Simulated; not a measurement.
# Bi2Pd4O8Na2, a composed functional: a self-consistent calculation at fixed positions

Program: an electronic-structure code (development build), plane waves with its own PAW datasets. The cell is a known structure type with other elements put in, then strained and with its atoms displaced. It was generated, and needn't be a real material.

## Input

Lengths are in Å, energies in eV and positions fractional. Keys for the starting density, mixing and convergence are left out.

```yaml
crystal:
  lattice:
    - [7.337408, -0.001631, 0.003915]
    - [-0.001631, 7.337965, 0.001056]
    - [0.002467, 0.000666, 4.622206]
  atoms:
    - { symbol: Bi, position: [0.242466, 0.257783, 0.491918] }
    - { symbol: Bi, position: [0.756129, 0.714856, 0.513944] }
    - { symbol: Pd, position: [0.002242, 0.986987, 0.013635] }
    - { symbol: Pd, position: [0.495636, 0.984176, 0.982272] }
    - { symbol: Pd, position: [0.487139, 0.482158, 0.957759] }
    - { symbol: Pd, position: [0.95848, 0.502659, 0.011448] }
    - { symbol: O, position: [0.275821, 0.930339, 0.259345] }
    - { symbol: O, position: [0.53433, 0.282212, 0.288442] }
    - { symbol: O, position: [0.252357, 0.525858, 0.348436] }
    - { symbol: O, position: [0.968046, 0.256469, 0.228275] }
    - { symbol: O, position: [0.748068, 0.020488, 0.739535] }
    - { symbol: O, position: [0.034549, 0.739667, 0.793418] }
    - { symbol: O, position: [0.740935, 0.498853, 0.768548] }
    - { symbol: O, position: [0.488555, 0.744607, 0.777344] }
    - { symbol: Na, position: [0.786867, 0.2179, 0.482693] }
    - { symbol: Na, position: [0.253919, 0.747818, 0.519336] }
kpoints:
  mp_grid: { grid: [3, 3, 4], shift: [0.0, 0.0, 0.0] }
magnetization:
  spin_polarized: false
scf:
  occupations: { method: fermi_dirac }
  lower_state_search: "off"
hamiltonian:
  pseudopotentials: { kind: paw }
  xc: { exchange: { rpbe: 0.75, slater: 0.25 }, correlation: pbe }
basis:
  ecutwfc: 420
```

## Result

- Free energy: -59804.1965 eV per cell, -3737.7623 eV per atom (its zero depends on the PAW datasets)
- Energy extrapolated to zero smearing: -59804.1475 eV per cell
- Valence electrons: 168
- k-points at the start of the run: 19
- Spin: not polarised

Electrons near each atom are the smooth valence density's integral over a sphere (radii in Å: Bi 1.40, Pd 1.40, O 0.95, Na 1.40). The spheres may overlap, only waves up to 11 Å⁻¹ are summed, and the values aren't ionic charges.

| Atom | Electrons |
|---|---|
| Bi 1 | 12.71 |
| Bi 2 | 12.82 |
| Pd 3 | 17.04 |
| Pd 4 | 17.15 |
| Pd 5 | 17.14 |
| Pd 6 | 17.34 |
| O 7 | 5.52 |
| O 8 | 5.48 |
| O 9 | 5.58 |
| O 10 | 5.61 |
| O 11 | 5.52 |
| O 12 | 5.55 |
| O 13 | 5.73 |
| O 14 | 5.60 |
| Na 15 | 9.45 |
| Na 16 | 9.77 |

Long-wave Fourier components of the smooth valence density, as its integral over the cell times exp(-iG·r), in electrons:

| h k l | d, Å | Re | Im |
|---|---|---|---|
| 0 1 0 | 7.338 | -4.35 | 3.97 |
| 1 0 0 | 7.337 | 0.79 | 2.74 |
| 1 -1 0 | 5.190 | 0.54 | -2.30 |
| 1 1 0 | 5.187 | 1.24 | -4.30 |
| 0 0 1 | 4.622 | 19.6 | 4.41 |
| 1 0 1 | 3.913 | -14.6 | -2.05 |
| 0 1 1 | 3.912 | -15.3 | 1.23 |
| 0 1 -1 | 3.910 | 22.2 | 5.81 |
| 1 0 -1 | 3.909 | 14.9 | 12.4 |
| 0 2 0 | 3.669 | 18.6 | 3.49 |
| 2 0 0 | 3.669 | 17.3 | 12.0 |
| 1 1 1 | 3.453 | 1.20 | -5.36 |
| 1 -1 1 | 3.453 | -4.05 | -3.53 |
| 1 -1 -1 | 3.451 | -3.55 | -12.5 |

This state isn't known to be the ground state.
